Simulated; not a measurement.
# O8Pr3, PBE: a self-consistent calculation at fixed positions

Program: an electronic-structure code (development build), plane waves with its own PAW datasets. The cell is a known structure type with other elements put in, then strained and with its atoms displaced. It was generated, and needn't be a real material.

## Input

Lengths are in Å, energies in eV and positions fractional. Keys for the starting density, mixing and convergence are left out.

```yaml
crystal:
  lattice:
    - [7.210259, -0.075262, -0.010194]
    - [3.672207, -6.34835, -0.107251]
    - [0.006298, -0.070815, -4.373357]
  atoms:
    - { symbol: O, position: [0.316327, 0.367188, 0.504626] }
    - { symbol: O, position: [0.675412, 0.634702, 0.502017] }
    - { symbol: Pr, position: [0.998687, 0.998585, 0.012922] }
    - { symbol: O, position: [0.991034, 0.009419, 0.499492] }
    - { symbol: Pr, position: [0.301778, 0.377509, 0.014385] }
    - { symbol: Pr, position: [0.681534, 0.628558, 0.002842] }
    - { symbol: O, position: [0.50066, 0.993061, 0.000291] }
    - { symbol: O, position: [0.333598, 0.714795, 0.917532] }
    - { symbol: O, position: [0.6601, 0.288072, 0.931418] }
    - { symbol: O, position: [0.056988, 0.286064, 0.05852] }
    - { symbol: O, position: [0.973215, 0.693453, 0.085749] }
kpoints:
  mp_grid: { grid: [3, 3, 4], shift: [0.5, 0.0, 0.0] }
magnetization:
  spin_polarized: false
scf:
  occupations: { method: fermi_dirac }
  lower_state_search: "off"
hamiltonian:
  pseudopotentials: { kind: paw }
  xc: pbe
basis:
  ecutwfc: 420
```

## Result

- Free energy: -25347.4546 eV per cell, -2304.3141 eV per atom (its zero depends on the PAW datasets)
- Energy extrapolated to zero smearing: -25347.3284 eV per cell
- Valence electrons: 87
- k-points at the start of the run: 19
- Spin: not polarised

Electrons near each atom are the smooth valence density's integral over a sphere (radii in Å: O 0.95, Pr 1.40). The spheres may overlap, only waves up to 11 Å⁻¹ are summed, and the values aren't ionic charges.

| Atom | Electrons |
|---|---|
| O 1 | 5.51 |
| O 2 | 5.52 |
| Pr 3 | 10.50 |
| O 4 | 5.52 |
| Pr 5 | 10.52 |
| Pr 6 | 10.45 |
| O 7 | 5.40 |
| O 8 | 5.50 |
| O 9 | 5.49 |
| O 10 | 5.52 |
| O 11 | 5.51 |

Long-wave Fourier components of the smooth valence density, as its integral over the cell times exp(-iG·r), in electrons:

| h k l | d, Å | Re | Im |
|---|---|---|---|
| 1 1 0 | 6.316 | 2.47 | -0.12 |
| 0 1 0 | 6.307 | -6.26 | 0.13 |
| 1 0 0 | 6.203 | 2.81 | -1.26 |
| 0 0 1 | 4.372 | 32.6 | -1.16 |
| 1 2 0 | 3.666 | 23.7 | -0.46 |
| 0 1 1 | 3.649 | -0.85 | 0.13 |
| 1 1 1 | 3.626 | 0.24 | 6.05 |
| 2 1 0 | 3.604 | 25.7 | 2.95 |
| 1 -1 0 | 3.599 | 21.5 | 1.87 |
| 1 0 -1 | 3.597 | 0.37 | 5.77 |
| 1 1 -1 | 3.564 | -2.14 | -6.41 |
| 1 0 1 | 3.550 | -0.07 | -8.07 |
| 0 1 -1 | 3.540 | -0.77 | -0.01 |
| 2 2 0 | 3.158 | 4.03 | 0.18 |

This state isn't known to be the ground state.
